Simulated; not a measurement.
# Mo2F8Sr2, r2SCAN with spin-orbit coupling: a self-consistent calculation at fixed positions

Program: an electronic-structure code (development build), plane waves with its own PAW datasets. The cell is a known structure type with other elements put in, at an estimated volume. It was generated, and needn't be a real material.

## Input

Lengths are in Å, energies in eV and positions fractional. Keys for the starting density, mixing and convergence are left out.

```yaml
crystal:
  lattice:
    - [0.0, 5.710546, 0.0]
    - [5.710546, 0.0, 0.0]
    - [2.855273, 2.855273, -5.496136]
  atoms:
    - { symbol: Mo, position: [0.0, 0.0, 0.0] }
    - { symbol: Mo, position: [0.5, 0.5, 0.0] }
    - { symbol: F, position: [0.4424, 0.4424, 0.7524] }
    - { symbol: F, position: [0.5576, 0.1948, 0.2476] }
    - { symbol: F, position: [0.8052, 0.8052, 0.7524] }
    - { symbol: F, position: [0.1948, 0.5576, 0.2476] }
    - { symbol: F, position: [0.9424, 0.3052, 0.7524] }
    - { symbol: F, position: [0.0576, 0.0576, 0.2476] }
    - { symbol: F, position: [0.3052, 0.9424, 0.7524] }
    - { symbol: F, position: [0.6948, 0.6948, 0.2476] }
    - { symbol: Sr, position: [0.75, 0.25, 0.5] }
    - { symbol: Sr, position: [0.25, 0.75, 0.5] }
kpoints:
  mp_grid: { grid: [4, 4, 4], shift: [0.0, 0.0, 0.5] }
magnetization:
  noncollinear: true
  spin_orbit: true
scf:
  occupations: { method: fermi_dirac, width: 0.0232 }
hamiltonian:
  pseudopotentials: { kind: paw_fr }
  xc: r2scan
total_charge: -1
basis:
  ecutwfc: 500
```

## Result

- Free energy: -23498.9777 eV per cell, -1958.2481 eV per atom (its zero depends on the PAW datasets)
- Energy extrapolated to zero smearing: -23498.9684 eV per cell
- Valence electrons: 105
- k-points at the start of the run: 11
- Spin: spinor wavefunctions, with every site's spin moment under 0.01 μB

Electrons near each atom are the smooth valence density's integral over a sphere (radii in Å: Mo 1.40, F 0.96, Sr 1.40). The spheres may overlap, only waves up to 11 Å⁻¹ are summed, and the values aren't ionic charges.

| Atom | Electrons |
|---|---|
| Mo 1 | 13.00 |
| Mo 2 | 13.00 |
| F 3 | 6.80 |
| F 4 | 6.80 |
| F 5 | 6.80 |
| F 6 | 6.80 |
| F 7 | 6.80 |
| F 8 | 6.80 |
| F 9 | 6.80 |
| F 10 | 6.80 |
| Sr 11 | 8.08 |
| Sr 12 | 8.08 |

Long-wave Fourier components of the smooth valence density, as its integral over the cell times exp(-iG·r), in electrons:

| h k l | d, Å | Re | Im |
|---|---|---|---|
| 0 0 1 | 5.496 | 9.01 | 0.00 |
| 1 1 1 | 4.038 | 15.8 | 0.00 |
| 1 -1 0 | 4.038 | 15.8 | 0.00 |
| 1 1 0 | 3.254 | 27.0 | 0.00 |
| 1 -1 1 | 3.254 | 27.0 | 0.00 |
| 1 -1 -1 | 3.254 | 27.0 | 0.00 |
| 1 1 2 | 3.254 | 27.0 | 0.00 |
| 0 2 1 | 2.855 | -4.37 | 0.00 |
| 2 0 1 | 2.855 | -4.37 | 0.00 |
| 0 0 2 | 2.748 | -18.7 | 0.00 |
| 0 2 0 | 2.534 | 5.12 | 0.00 |
| 0 2 2 | 2.534 | 5.12 | 0.00 |
| 2 0 0 | 2.534 | 5.12 | 0.00 |
| 2 0 2 | 2.534 | 5.12 | 0.00 |

A later search on this cell and these settings reached a state 127 meV per atom lower, so the state above isn't the ground state.
